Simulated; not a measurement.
# Fe2C2O6, r2SCAN: a self-consistent calculation at fixed positions

Program: an electronic-structure code (development build), plane waves with its own PAW datasets. The cell matches entry 9015650 of the Crystallography Open Database, at 1.026 times its volume per atom.

## Input

Lengths are in Å, energies in eV and positions fractional. Keys for the starting density, mixing and convergence are left out.

```yaml
crystal:
  lattice:
    - [2.28859399, 1.32132395, 4.63870119]
    - [-2.28859399, 1.32132395, 4.63870119]
    - [0.0, -2.64263781, 4.63870119]
  atoms:
    - { symbol: Fe, position: [0.0, 0.0, 0.0] }
    - { symbol: Fe, position: [0.5, 0.5, 0.5] }
    - { symbol: C, position: [0.25, 0.25, 0.25] }
    - { symbol: C, position: [0.75, 0.75, 0.75] }
    - { symbol: O, position: [0.5295, 0.9705, 0.25] }
    - { symbol: O, position: [0.25, 0.5295, 0.9705] }
    - { symbol: O, position: [0.9705, 0.25, 0.5295] }
    - { symbol: O, position: [0.4705, 0.0295, 0.75] }
    - { symbol: O, position: [0.75, 0.4705, 0.0295] }
    - { symbol: O, position: [0.0295, 0.75, 0.4705] }
kpoints:
  mp_grid: { grid: [5, 5, 5], shift: [0.5, 0.5, 0.5] }
magnetization:
  spin_polarized: false
scf:
  occupations: { method: fermi_dirac, width: 0.074 }
  lower_state_search: "off"
hamiltonian:
  pseudopotentials: { kind: paw }
  xc: r2scan
basis:
  ecutwfc: 500
```

## Result

- Free energy: -12883.1519 eV per cell, -1288.3152 eV per atom (its zero depends on the PAW datasets)
- Energy extrapolated to zero smearing: -12883.1519 eV per cell
- Valence electrons: 76
- k-points at the start of the run: 19
- Spin: not polarised

Electrons near each atom are the smooth valence density's integral over a sphere (radii in Å: Fe 1.40, C 1.06, O 0.95). The spheres may overlap, only waves up to 11 Å⁻¹ are summed, and the values aren't ionic charges.

| Atom | Electrons |
|---|---|
| Fe 1 | 16.01 |
| Fe 2 | 16.01 |
| C 3 | 6.03 |
| C 4 | 6.03 |
| O 5 | 6.04 |
| O 6 | 6.04 |
| O 7 | 6.04 |
| O 8 | 6.04 |
| O 9 | 6.04 |
| O 10 | 6.04 |

Long-wave Fourier components of the smooth valence density, as its integral over the cell times exp(-iG·r), in electrons:

| h k l | d, Å | Re | Im |
|---|---|---|---|
| 0 1 1 | 3.444 | 13.8 | 0.00 |
| 1 0 1 | 3.444 | 13.8 | 0.00 |
| 1 1 0 | 3.444 | 13.8 | 0.00 |
| 1 1 2 | 2.615 | 29.4 | 0.00 |
| 1 2 1 | 2.615 | 29.4 | 0.00 |
| 2 1 1 | 2.615 | 29.4 | 0.00 |
| 2 2 2 | 2.319 | -5.28 | 0.00 |
| 0 1 -1 | 2.289 | 12.5 | 0.00 |
| 1 0 -1 | 2.289 | 12.5 | 0.00 |
| 1 -1 0 | 2.289 | 12.5 | 0.00 |
| 0 1 2 | 2.052 | -14.6 | 0.00 |
| 0 2 1 | 2.052 | 14.6 | 0.00 |
| 1 0 2 | 2.052 | 14.6 | 0.00 |
| 1 2 0 | 2.052 | -14.6 | 0.00 |

This state isn't known to be the ground state.
